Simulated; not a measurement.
# K3Yb4S7P, r2SCAN: a self-consistent calculation at fixed positions

Program: an electronic-structure code (development build), plane waves with its own PAW datasets. The system is an isolated atom, molecule or cluster in a periodic box.

## Input

Lengths are in Å, energies in eV and positions fractional. Keys for the starting density, mixing and convergence are left out.

```yaml
crystal:
  lattice:
    - [14.560749, 0.0, 0.0]
    - [0.0, 14.560749, 0.0]
    - [0.0, 0.0, 14.560749]
  atoms:
    - { symbol: K, position: [0.430043077, 0.269238477, 0.645563122] }
    - { symbol: Yb, position: [0.535059497, 0.259667042, 0.375754258] }
    - { symbol: S, position: [0.581619567, 0.381777789, 0.514567432] }
    - { symbol: S, position: [0.365321402, 0.301232754, 0.441619069] }
    - { symbol: K, position: [0.430043077, 0.716710889, 0.645563122] }
    - { symbol: Yb, position: [0.284953518, 0.483403248, 0.430754655] }
    - { symbol: Yb, position: [0.535059497, 0.707139454, 0.375754258] }
    - { symbol: P, position: [0.5, 0.5, 0.5] }
    - { symbol: S, position: [0.386018384, 0.499597275, 0.586626182] }
    - { symbol: S, position: [0.365321402, 0.748705167, 0.441619069] }
    - { symbol: S, position: [0.454691613, 0.524968961, 0.364889845] }
    - { symbol: Yb, position: [0.715979255, 0.483403248, 0.430754655] }
    - { symbol: S, position: [0.669419185, 0.605513995, 0.291941481] }
    - { symbol: S, position: [0.596571729, 0.605156017, 0.524742395] }
    - { symbol: K, position: [0.639392985, 0.492974683, 0.716954661] }
kpoints:
  mp_grid: { grid: [1, 1, 1], shift: [0.0, 0.0, 0.0] }
magnetization:
  spin_polarized: false
scf:
  occupations: { method: fermi_dirac }
  lower_state_search: standard
hamiltonian:
  pseudopotentials: { kind: paw }
  xc: r2scan
basis:
  ecutwfc: 500
```

## Result

- Free energy: -66959.5493 eV per cell, -4463.9700 eV per atom (its zero depends on the PAW datasets)
- Energy extrapolated to zero smearing: -66959.3440 eV per cell
- Valence electrons: 170
- k-points at the start of the run: 1
- Spin: not polarised

Electrons near each atom are the smooth valence density's integral over a sphere (radii in Å: K 1.40, Yb 1.40, S 1.32, P 1.39). The spheres may overlap, only waves up to 11 Å⁻¹ are summed, and the values aren't ionic charges.

| Atom | Electrons |
|---|---|
| K 1 | 7.80 |
| Yb 2 | 21.98 |
| S 3 | 5.49 |
| S 4 | 5.25 |
| K 5 | 7.81 |
| Yb 6 | 22.02 |
| Yb 7 | 21.98 |
| P 8 | 5.31 |
| S 9 | 5.45 |
| S 10 | 5.17 |
| S 11 | 5.43 |
| Yb 12 | 22.01 |
| S 13 | 5.23 |
| S 14 | 5.48 |
| K 15 | 7.79 |

Long-wave Fourier components of the smooth valence density, as its integral over the cell times exp(-iG·r), in electrons:

| h k l | d, Å | Re | Im |
|---|---|---|---|
| 0 0 1 | 14.561 | -126 | -41.2 |
| 0 1 0 | 14.561 | -97.4 | -1.49 |
| 1 0 0 | 14.561 | -112 | 6.56 |
| 0 1 1 | 10.296 | 76.5 | 23.0 |
| 0 1 -1 | 10.296 | 72.2 | -15.9 |
| 1 0 1 | 10.296 | 88.6 | 26.2 |
| 1 0 -1 | 10.296 | 72.2 | -23.8 |
| 1 1 0 | 10.296 | 47.9 | -9.20 |
| 1 -1 0 | 10.296 | 52.4 | -8.88 |
| 1 1 1 | 8.407 | -37.7 | -1.84 |
| 1 1 -1 | 8.407 | -34.9 | 4.04 |
| 1 -1 1 | 8.407 | -35.0 | -5.67 |
| 1 -1 -1 | 8.407 | -38.3 | 11.2 |
| 0 0 2 | 7.280 | 37.9 | 67.2 |

This state isn't known to be the ground state.
